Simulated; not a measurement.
# Te2AgSb, r2SCAN: a self-consistent calculation at fixed positions

Program: an electronic-structure code (development build), plane waves with its own PAW datasets. The cell is strained, with displaced atoms. It was generated, and needn't be a real material.

## Input

Lengths are in Å, energies in eV and positions fractional. Keys for the starting density, mixing and convergence are left out.

```yaml
crystal:
  lattice:
    - [4.320811, 0.000917, 0.000396]
    - [-2.159611, 3.742295, -0.000358]
    - [-2.159494, 1.246825, 7.055626]
  atoms:
    - { symbol: Te, position: [0.259483, 0.747302, 0.752345] }
    - { symbol: Te, position: [0.742041, 0.232324, 0.250662] }
    - { symbol: Ag, position: [0.482051, 0.492382, 0.492241] }
    - { symbol: Sb, position: [0.97043, 0.983849, 0.013927] }
kpoints:
  mp_grid: { grid: [5, 5, 3], shift: [0.5, 0.5, 0.0] }
magnetization:
  spin_polarized: false
scf:
  occupations: { method: fermi_dirac }
  lower_state_search: "off"
hamiltonian:
  pseudopotentials: { kind: paw }
  xc: r2scan
basis:
  ecutwfc: 500
```

## Result

- Free energy: -28093.0396 eV per cell, -7023.2599 eV per atom (its zero depends on the PAW datasets)
- Energy extrapolated to zero smearing: -28093.0307 eV per cell
- Valence electrons: 66
- k-points at the start of the run: 38
- Spin: not polarised

Electrons near each atom are the smooth valence density's integral over a sphere (radii in Å: Te 1.40, Ag 1.40, Sb 1.40). The spheres may overlap, only waves up to 11 Å⁻¹ are summed, and the values aren't ionic charges.

| Atom | Electrons |
|---|---|
| Te 1 | 14.08 |
| Te 2 | 14.13 |
| Ag 3 | 17.91 |
| Sb 4 | 12.92 |

Long-wave Fourier components of the smooth valence density, as the integral over the cell of the density times exp(-iG·r), in electrons:

| h k l | d, Å | Re | Im |
|---|---|---|---|
| 0 0 1 | 7.056 | -4.09 | -1.98 |
| 1 0 0 | 3.686 | -5.40 | 0.23 |
| 0 1 0 | 3.686 | -3.13 | 0.41 |
| 1 -1 -1 | 3.684 | -4.22 | 1.46 |
| 1 0 -1 | 3.529 | 2.24 | 3.47 |
| 0 1 1 | 3.529 | 2.60 | 0.34 |
| 0 0 2 | 3.528 | 2.40 | 0.05 |
| 1 -1 0 | 3.528 | 2.60 | 3.22 |
| 1 0 1 | 3.056 | 40.5 | 2.67 |
| 0 1 -1 | 3.056 | 40.6 | 3.06 |
| 1 -1 -2 | 3.055 | 40.5 | 0.91 |
| 0 1 2 | 2.804 | -4.63 | -2.40 |
| 1 0 -2 | 2.804 | -3.48 | 2.75 |
| 1 -1 1 | 2.804 | -3.86 | -1.40 |

This state isn't known to be the ground state.
